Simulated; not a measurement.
# Ru4Er4Ge3, a composed functional: a self-consistent calculation at fixed positions

Program: an electronic-structure code (development build), plane waves with its own PAW datasets. The cell is a crystal's, with a point defect. It was generated, and needn't be a real material.

## Input

Lengths are in Å, energies in eV and positions fractional. Keys for the starting density, mixing and convergence are left out.

```yaml
crystal:
  lattice:
    - [7.16205, -0.036303, -0.191949]
    - [-0.02263, 4.277756, -0.094487]
    - [-0.200742, -0.158521, 6.937673]
  atoms:
    - { symbol: Ru, position: [0.365758, 0.285105, 0.407966] }
    - { symbol: Ru, position: [0.185, 0.672599, 0.902788] }
    - { symbol: Ru, position: [0.80229, 0.281114, 0.061369] }
    - { symbol: Ru, position: [0.619661, 0.732089, 0.549273] }
    - { symbol: Er, position: [0.969352, 0.225198, 0.694042] }
    - { symbol: Er, position: [0.510659, 0.778078, 0.192627] }
    - { symbol: Er, position: [0.520428, 0.232549, 0.759371] }
    - { symbol: Er, position: [0.969605, 0.72579, 0.306423] }
    - { symbol: Ge, position: [0.278149, 0.22534, 0.028067] }
    - { symbol: Ge, position: [0.31535, 0.812295, 0.665711] }
    - { symbol: Ge, position: [0.719379, 0.231566, 0.442694] }
kpoints:
  mp_grid: { grid: [3, 4, 3], shift: [0.5, 0.5, 0.5] }
magnetization:
  spin_polarized: false
scf:
  occupations: { method: fermi_dirac }
  lower_state_search: "off"
hamiltonian:
  pseudopotentials: { kind: paw }
  xc: { exchange: { pbe: 0.13, rpw86: 0.87 }, correlation: pbe }
basis:
  ecutwfc: 420
```

## Result

- Free energy: -85205.7765 eV per cell, -7745.9797 eV per atom (its zero depends on the PAW datasets)
- Energy extrapolated to zero smearing: -85204.7506 eV per cell
- Valence electrons: 194
- k-points at the start of the run: 18
- Spin: not polarised

Electrons near each atom are the smooth valence density's integral over a sphere (radii in Å: Ru 1.40, Er 1.40, Ge 1.40). The spheres may overlap, only waves up to 11 Å⁻¹ are summed, and the values aren't ionic charges.

| Atom | Electrons |
|---|---|
| Ru 1 | 15.20 |
| Ru 2 | 15.72 |
| Ru 3 | 15.00 |
| Ru 4 | 15.60 |
| Er 5 | 20.25 |
| Er 6 | 20.27 |
| Er 7 | 20.63 |
| Er 8 | 20.05 |
| Ge 9 | 13.44 |
| Ge 10 | 14.01 |
| Ge 11 | 13.71 |

Long-wave Fourier components of the smooth valence density, as its integral over the cell times exp(-iG·r), in electrons:

| h k l | d, Å | Re | Im |
|---|---|---|---|
| 1 0 0 | 7.153 | -20.3 | -0.76 |
| 0 0 1 | 6.925 | -12.1 | 4.98 |
| 1 0 -1 | 5.121 | -6.65 | -17.1 |
| 1 0 1 | 4.841 | 20.9 | -18.2 |
| 0 1 0 | 4.274 | 0.20 | -13.3 |
| 0 1 -1 | 3.713 | -31.7 | -9.69 |
| 1 -1 0 | 3.689 | -21.0 | 0.51 |
| 1 1 0 | 3.649 | 6.86 | -0.42 |
| 2 0 0 | 3.577 | 17.3 | 12.1 |
| 0 1 1 | 3.566 | 23.9 | 1.03 |
| 0 0 2 | 3.462 | -14.4 | -8.07 |
| 1 1 -1 | 3.322 | -4.81 | -20.5 |
| 1 -1 1 | 3.270 | -15.4 | -13.1 |
| 2 0 -1 | 3.253 | -24.2 | -0.09 |

This state isn't known to be the ground state.
